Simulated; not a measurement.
# Ba2Ce2O6, r2SCAN +U: a self-consistent calculation at fixed positions

Program: an electronic-structure code (development build), plane waves with its own PAW datasets. The cell matches entry 1010406 of the Crystallography Open Database, at 0.997 times its volume per atom.

## Input

Lengths are in Å, energies in eV and positions fractional. Keys for the starting density, mixing and convergence are left out.

```yaml
crystal:
  lattice:
    - [4.37312239, 4.37312239, 0.0]
    - [0.0, 4.37312239, 4.37312239]
    - [4.37312239, 0.0, 4.37312239]
  atoms:
    - { symbol: Ba, position: [0.0, 0.0, 0.0] }
    - { symbol: Ba, position: [0.5, 0.5, 0.5] }
    - { symbol: Ce, position: [0.25, 0.25, 0.25] }
    - { symbol: Ce, position: [0.75, 0.75, 0.75] }
    - { symbol: O, position: [0.0, 0.5, 0.5] }
    - { symbol: O, position: [0.5, 0.0, 0.0] }
    - { symbol: O, position: [0.0, 0.5, 0.0] }
    - { symbol: O, position: [0.5, 0.0, 0.5] }
    - { symbol: O, position: [0.0, 0.0, 0.5] }
    - { symbol: O, position: [0.5, 0.5, 0.0] }
kpoints:
  mp_grid: { grid: [4, 4, 4], shift: [0.0, 0.0, 0.0] }
magnetization:
  spin_polarized: true
scf:
  occupations: { method: cold, width: 0.2575 }
hamiltonian:
  pseudopotentials: { kind: paw }
  xc: r2scan
  hubbard:
    projectors: all-electron-ortho-atomic
    sites: [{ species: Ce, l: f, u_eff: 6.97 }]
basis:
  ecutwfc: 500
```

## Result

- Free energy: -28532.7380 eV per cell, -2853.2738 eV per atom (its zero depends on the PAW datasets)
- Energy extrapolated to zero smearing: -28532.7380 eV per cell
- Valence electrons: 80
- k-points at the start of the run: 8
- Spin: collinear, with every site's spin moment under 0.01 μB

Electrons near each atom are the smooth valence density's integral over a sphere (radii in Å: Ba 1.40, Ce 1.40, O 0.95). The spheres may overlap, only waves up to 11 Å⁻¹ are summed, and the values aren't ionic charges.

| Atom | Electrons |
|---|---|
| Ba 1 | 7.31 |
| Ba 2 | 7.31 |
| Ce 3 | 9.63 |
| Ce 4 | 9.63 |
| O 5 | 5.74 |
| O 6 | 5.74 |
| O 7 | 5.74 |
| O 8 | 5.74 |
| O 9 | 5.74 |
| O 10 | 5.74 |

Long-wave Fourier components of the smooth valence density, as its integral over the cell times exp(-iG·r), in electrons:

| h k l | d, Å | Re | Im |
|---|---|---|---|
| 0 1 1 | 4.373 | -13.9 | 0.00 |
| 1 0 1 | 4.373 | -13.9 | 0.00 |
| 1 1 0 | 4.373 | -13.9 | 0.00 |
| 0 1 -1 | 3.092 | 7.19 | 0.00 |
| 1 0 -1 | 3.092 | 7.19 | 0.00 |
| 1 1 2 | 3.092 | 7.19 | 0.00 |
| 1 2 1 | 3.092 | 7.19 | 0.00 |
| 1 -1 0 | 3.092 | 7.19 | 0.00 |
| 2 1 1 | 3.092 | 7.19 | 0.00 |
| 0 0 2 | 2.525 | 22.5 | 0.00 |
| 0 2 0 | 2.525 | 22.5 | 0.00 |
| 2 0 0 | 2.525 | 22.5 | 0.00 |
| 2 2 2 | 2.525 | 22.5 | 0.00 |
| 0 2 2 | 2.187 | 27.6 | 0.00 |

This state isn't known to be the ground state. An open f shell has many self-consistent states, and a run often ends in a higher one.
